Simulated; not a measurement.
# Au2InLu, HSE06: a self-consistent calculation at fixed positions

Program: an electronic-structure code (development build), plane waves with its own PAW datasets. The cell is strained, with displaced atoms. It was generated, and needn't be a real material.

## Input

Lengths are in Å, energies in eV and positions fractional. Keys for the starting density, mixing and convergence are left out.

```yaml
crystal:
  lattice:
    - [-0.011784, 3.422789, 3.436642]
    - [3.442011, -0.025364, 3.450222]
    - [3.419217, 3.413577, -0.002571]
  atoms:
    - { symbol: Au, position: [0.230572, 0.312179, 0.232023] }
    - { symbol: Au, position: [0.759232, 0.766844, 0.75707] }
    - { symbol: In, position: [0.97413, 0.032747, 0.976177] }
    - { symbol: Lu, position: [0.467981, 0.537673, 0.521879] }
kpoints:
  mp_grid: { grid: [3, 3, 3], shift: [0, 0, 0] }
magnetization:
  spin_polarized: false
scf:
  occupations: { method: fermi_dirac }
hamiltonian:
  pseudopotentials: { kind: paw }
  xc: hse06
basis:
  ecutwfc: 420
```

## Result

The hybrid ran on the mesh above. Its free energy and density were then corrected to a 5×5×5 mesh, by adding the change that a PBE run showed between the two meshes.

- Free energy: -46641.0692 eV per cell, -11660.2673 eV per atom (its zero depends on the PAW datasets)
- Valence electrons: 76
- k-points at the start of the run: 14
- Spin: not polarised

Electrons near each atom are the smooth valence density's integral over a sphere (radii in Å: Au 1.40, In 1.40, Lu 1.40). The spheres may overlap, only waves up to 11 Å⁻¹ are summed, and the values aren't ionic charges.

| Atom | Electrons |
|---|---|
| Au 1 | 17.95 |
| Au 2 | 17.95 |
| In 3 | 11.50 |
| Lu 4 | 22.87 |

Long-wave Fourier components of the smooth valence density, as its integral over the cell times exp(-iG·r), in electrons:

| h k l | d, Å | Re | Im |
|---|---|---|---|
| 0 1 0 | 3.993 | -14.0 | 3.72 |
| 1 0 0 | 3.972 | -7.52 | -2.36 |
| 0 0 1 | 3.958 | -8.04 | 4.16 |
| 1 1 1 | 3.954 | -10.9 | 4.50 |
| 1 1 0 | 3.445 | 1.32 | 4.63 |
| 0 1 1 | 3.436 | 0.04 | -1.69 |
| 1 0 1 | 3.431 | 0.68 | 2.05 |
| 1 -1 0 | 2.440 | 36.8 | 13.6 |
| 1 2 1 | 2.437 | 36.7 | -14.3 |
| 0 1 -1 | 2.437 | 38.2 | -8.72 |
| 1 0 -1 | 2.429 | 38.8 | 4.95 |
| 2 1 1 | 2.425 | 39.1 | -0.76 |
| 1 1 2 | 2.416 | 38.2 | -5.71 |
| 1 2 0 | 2.082 | -5.17 | 0.98 |

This state isn't known to be the ground state.
